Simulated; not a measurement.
# Mg3Se3SbP2O8Cs, LDA: a self-consistent calculation at fixed positions

Program: an electronic-structure code (development build), plane waves with its own PAW datasets. The cell is a stack of two films. It was generated, and needn't be a real material.

## Input

Lengths are in Å, energies in eV and positions fractional. Keys for the starting density, mixing and convergence are left out.

```yaml
crystal:
  lattice:
    - [4.51484, 0.034325, -0.134087]
    - [-2.227694, 3.740693, 0.120719]
    - [-0.612071, 0.282919, 20.949923]
  atoms:
    - { symbol: Mg, position: [0.548715, 0.154964, 0.03199] }
    - { symbol: Mg, position: [0.189323, 0.459408, 0.157542] }
    - { symbol: Mg, position: [0.896601, 0.84377, 0.282686] }
    - { symbol: Se, position: [0.908228, 0.841789, 0.09441] }
    - { symbol: Se, position: [0.579488, 0.149187, 0.218944] }
    - { symbol: Se, position: [0.206179, 0.477207, 0.343117] }
    - { symbol: Sb, position: [0.152784, 0.396511, 0.944307] }
    - { symbol: P, position: [0.435619, 0.020716, 0.46929] }
    - { symbol: P, position: [0.758796, 0.773262, 0.826574] }
    - { symbol: O, position: [0.454527, 0.068568, 0.56816] }
    - { symbol: O, position: [0.778706, 0.767076, 0.742107] }
    - { symbol: O, position: [0.492078, 0.487076, 0.871796] }
    - { symbol: O, position: [0.102781, 0.698523, 0.87588] }
    - { symbol: O, position: [0.87027, 0.074296, 0.877755] }
    - { symbol: O, position: [0.741957, 0.337855, 0.435801] }
    - { symbol: O, position: [0.165066, 0.102912, 0.441] }
    - { symbol: O, position: [0.416131, 0.741142, 0.437464] }
    - { symbol: Cs, position: [0.136035, 0.413435, 0.650528] }
kpoints:
  mp_grid: { grid: [5, 5, 1], shift: [0.0, 0.0, 0.5] }
magnetization:
  spin_polarized: false
scf:
  occupations: { method: fermi_dirac, width: 0.0556 }
  lower_state_search: "off"
hamiltonian:
  pseudopotentials: { kind: paw }
  xc: lda
basis:
  ecutwfc: 420
```

## Result

- Free energy: -39581.6782 eV per cell, -2198.9821 eV per atom (its zero depends on the PAW datasets)
- Energy extrapolated to zero smearing: -39581.6220 eV per cell
- Valence electrons: 160
- k-points at the start of the run: 13
- Spin: not polarised

Electrons near each atom are the smooth valence density's integral over a sphere (radii in Å: Mg 1.40, Se 1.40, Sb 1.40, P 1.39, O 0.95, Cs 1.40). The spheres may overlap, only waves up to 11 Å⁻¹ are summed, and the values aren't ionic charges.

| Atom | Electrons |
|---|---|
| Mg 1 | 8.80 |
| Mg 2 | 8.78 |
| Mg 3 | 8.79 |
| Se 4 | 15.03 |
| Se 5 | 15.02 |
| Se 6 | 14.71 |
| Sb 7 | 13.39 |
| P 8 | 9.26 |
| P 9 | 7.05 |
| O 10 | 5.35 |
| O 11 | 5.48 |
| O 12 | 5.86 |
| O 13 | 5.62 |
| O 14 | 5.88 |
| O 15 | 5.66 |
| O 16 | 5.71 |
| O 17 | 5.94 |
| Cs 18 | 6.67 |

Long-wave Fourier components of the smooth valence density, as its integral over the cell times exp(-iG·r), in electrons:

| h k l | d, Å | Re | Im |
|---|---|---|---|
| 0 0 1 | 20.916 | 17.1 | -27.6 |
| 0 0 2 | 10.458 | 2.30 | 17.2 |
| 0 0 3 | 6.972 | -6.52 | 3.06 |
| 0 0 4 | 5.229 | -17.0 | 10.8 |
| 0 0 5 | 4.183 | -11.2 | -14.2 |
| 1 0 0 | 3.895 | 7.91 | -7.63 |
| 1 0 -1 | 3.854 | 14.7 | 8.40 |
| 1 -1 0 | 3.838 | 0.36 | 13.7 |
| 1 -1 -1 | 3.819 | 12.3 | -7.72 |
| 1 0 1 | 3.804 | 9.08 | 11.1 |
| 0 1 0 | 3.756 | -2.01 | -7.22 |
| 1 -1 1 | 3.732 | 8.31 | 9.74 |
| 0 1 1 | 3.716 | -7.66 | -4.24 |
| 1 0 -2 | 3.694 | -16.9 | -17.2 |

This state isn't known to be the ground state.
